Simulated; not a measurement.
# I2K2O4F4, a composed functional: a self-consistent calculation at fixed positions

Program: an electronic-structure code (development build), plane waves with its own PAW datasets. The cell is a slab in vacuum. It was generated, and needn't be a real material.

## Input

Lengths are in Å, energies in eV and positions fractional. Keys for the starting density, mixing and convergence are left out.

```yaml
crystal:
  lattice:
    - [5.307288, 0.0, 0.0]
    - [-0.013418, -7.755644, 0.0]
    - [0.0, 0.0, 21.28463515]
  atoms:
    - { symbol: I, position: [0.492756, 0.722176, 0.5855597] }
    - { symbol: I, position: [0.40469, 0.218827, 0.6006509] }
    - { symbol: K, position: [0.999094, 0.012276, 0.46176005] }
    - { symbol: K, position: [0.976331, 0.491153, 0.4670069] }
    - { symbol: O, position: [0.661123, 0.91759, 0.54825666] }
    - { symbol: O, position: [0.315614, 0.402837, 0.39934911] }
    - { symbol: O, position: [0.306879, 0.050059, 0.40084321] }
    - { symbol: O, position: [0.646708, 0.564449, 0.55135408] }
    - { symbol: F, position: [0.211814, 0.754662, 0.50678447] }
    - { symbol: F, position: [0.737811, 0.25099, 0.43234989] }
    - { symbol: F, position: [0.122158, 0.260693, 0.52480754] }
    - { symbol: F, position: [0.79467, 0.752347, 0.40808247] }
kpoints:
  mp_grid: { grid: [4, 3, 1], shift: [0.0, 0.0, 0.0] }
magnetization:
  spin_polarized: false
scf:
  occupations: { method: methfessel_paxton, width: 0.0388 }
  lower_state_search: "off"
hamiltonian:
  pseudopotentials: { kind: paw }
  xc: { exchange: rpbe, correlation: pbe }
efield:
  axis: 3
  dipole_correction: true
basis:
  ecutwfc: 420
```

## Result

- Free energy: -23626.1696 eV per cell, -1968.8475 eV per atom (its zero depends on the PAW datasets)
- Energy extrapolated to zero smearing: -23626.1671 eV per cell
- Valence electrons: 104
- k-points at the start of the run: 7
- Spin: not polarised

Electrons near each atom are the smooth valence density's integral over a sphere (radii in Å: I 1.40, K 1.40, O 0.95, F 0.96). The spheres may overlap, only waves up to 11 Å⁻¹ are summed, and the values aren't ionic charges.

| Atom | Electrons |
|---|---|
| I 1 | 15.91 |
| I 2 | 14.91 |
| K 3 | 8.05 |
| K 4 | 7.99 |
| O 5 | 5.51 |
| O 6 | 5.08 |
| O 7 | 5.13 |
| O 8 | 5.85 |
| F 9 | 6.61 |
| F 10 | 6.52 |
| F 11 | 6.60 |
| F 12 | 6.50 |

Long-wave Fourier components of the smooth valence density, as the integral over the cell of the density times exp(-iG·r), in electrons:

| h k l | d, Å | Re | Im |
|---|---|---|---|
| 0 0 1 | 21.285 | -92.3 | 5.66 |
| 0 0 2 | 10.642 | 61.6 | -8.88 |
| 0 1 0 | 7.756 | 0.69 | -1.29 |
| 0 1 1 | 7.287 | -1.98 | -0.42 |
| 0 1 -1 | 7.287 | 1.31 | 0.57 |
| 0 0 3 | 7.095 | -23.6 | 8.71 |
| 0 1 2 | 6.268 | 3.50 | 3.80 |
| 0 1 -2 | 6.268 | -4.58 | 1.68 |
| 0 0 4 | 5.321 | -8.78 | -6.02 |
| 1 0 0 | 5.307 | -13.7 | -6.25 |
| 0 1 3 | 5.235 | -5.67 | -6.92 |
| 0 1 -3 | 5.235 | 8.60 | -3.64 |
| 1 0 1 | 5.150 | 12.8 | -11.6 |
| 1 0 -1 | 5.150 | 5.27 | 20.9 |

This state isn't known to be the ground state.
